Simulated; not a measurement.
# BaMg2Si2, PBE: a self-consistent calculation at fixed positions

Program: an electronic-structure code (development build), plane waves with its own PAW datasets. The cell is strained, with displaced atoms. It was generated, and needn't be a real material.

## Input

Lengths are in Å, energies in eV and positions fractional. Keys for the starting density, mixing and convergence are left out.

```yaml
crystal:
  lattice:
    - [-0.041956, 4.8121, -0.015555]
    - [4.506279, -0.041956, 0.014864]
    - [2.214436, 2.403621, -5.473689]
  atoms:
    - { symbol: Ba, position: [0.024389, 0.967534, 0.016578] }
    - { symbol: Mg, position: [0.750238, 0.238826, 0.501124] }
    - { symbol: Mg, position: [0.268154, 0.726177, 0.505837] }
    - { symbol: Si, position: [0.366743, 0.395256, 0.208497] }
    - { symbol: Si, position: [0.593087, 0.598665, 0.762224] }
kpoints:
  mp_grid: { grid: [4, 4, 4], shift: [0.5, 0.5, 0.5] }
magnetization:
  spin_polarized: false
scf:
  occupations: { method: fermi_dirac }
  lower_state_search: "off"
hamiltonian:
  pseudopotentials: { kind: paw }
  xc: pbe
basis:
  ecutwfc: 420
```

## Result

- Free energy: -11070.2412 eV per cell, -2214.0482 eV per atom (its zero depends on the PAW datasets)
- Energy extrapolated to zero smearing: -11070.2238 eV per cell
- Valence electrons: 38
- k-points at the start of the run: 32
- Spin: not polarised

Electrons near each atom are the smooth valence density's integral over a sphere (radii in Å: Ba 1.40, Mg 1.40, Si 1.40). The spheres may overlap, only waves up to 11 Å⁻¹ are summed, and the values aren't ionic charges.

| Atom | Electrons |
|---|---|
| Ba 1 | 7.42 |
| Mg 2 | 9.01 |
| Mg 3 | 9.00 |
| Si 4 | 3.26 |
| Si 5 | 3.31 |

Long-wave Fourier components of the smooth valence density, as the integral over the cell of the density times exp(-iG·r), in electrons:

| h k l | d, Å | Re | Im |
|---|---|---|---|
| 0 0 1 | 5.473 | -9.63 | -0.28 |
| 1 0 1 | 4.415 | 3.25 | -2.39 |
| 1 0 0 | 4.394 | 1.26 | -1.29 |
| 0 1 0 | 4.176 | 1.25 | 0.98 |
| 0 1 1 | 4.157 | 2.75 | 0.23 |
| 1 -1 0 | 3.319 | -8.00 | 1.38 |
| 1 1 1 | 3.260 | -8.23 | -0.01 |
| 1 0 2 | 2.917 | 2.96 | -0.63 |
| 1 0 -1 | 2.898 | 4.96 | -0.10 |
| 1 -1 1 | 2.849 | 16.7 | -3.84 |
| 0 1 -1 | 2.845 | 4.63 | 0.96 |
| 0 1 2 | 2.827 | 4.02 | 0.20 |
| 1 -1 -1 | 2.826 | 16.7 | -2.75 |
| 1 1 0 | 2.801 | 17.0 | 0.92 |

This state isn't known to be the ground state.
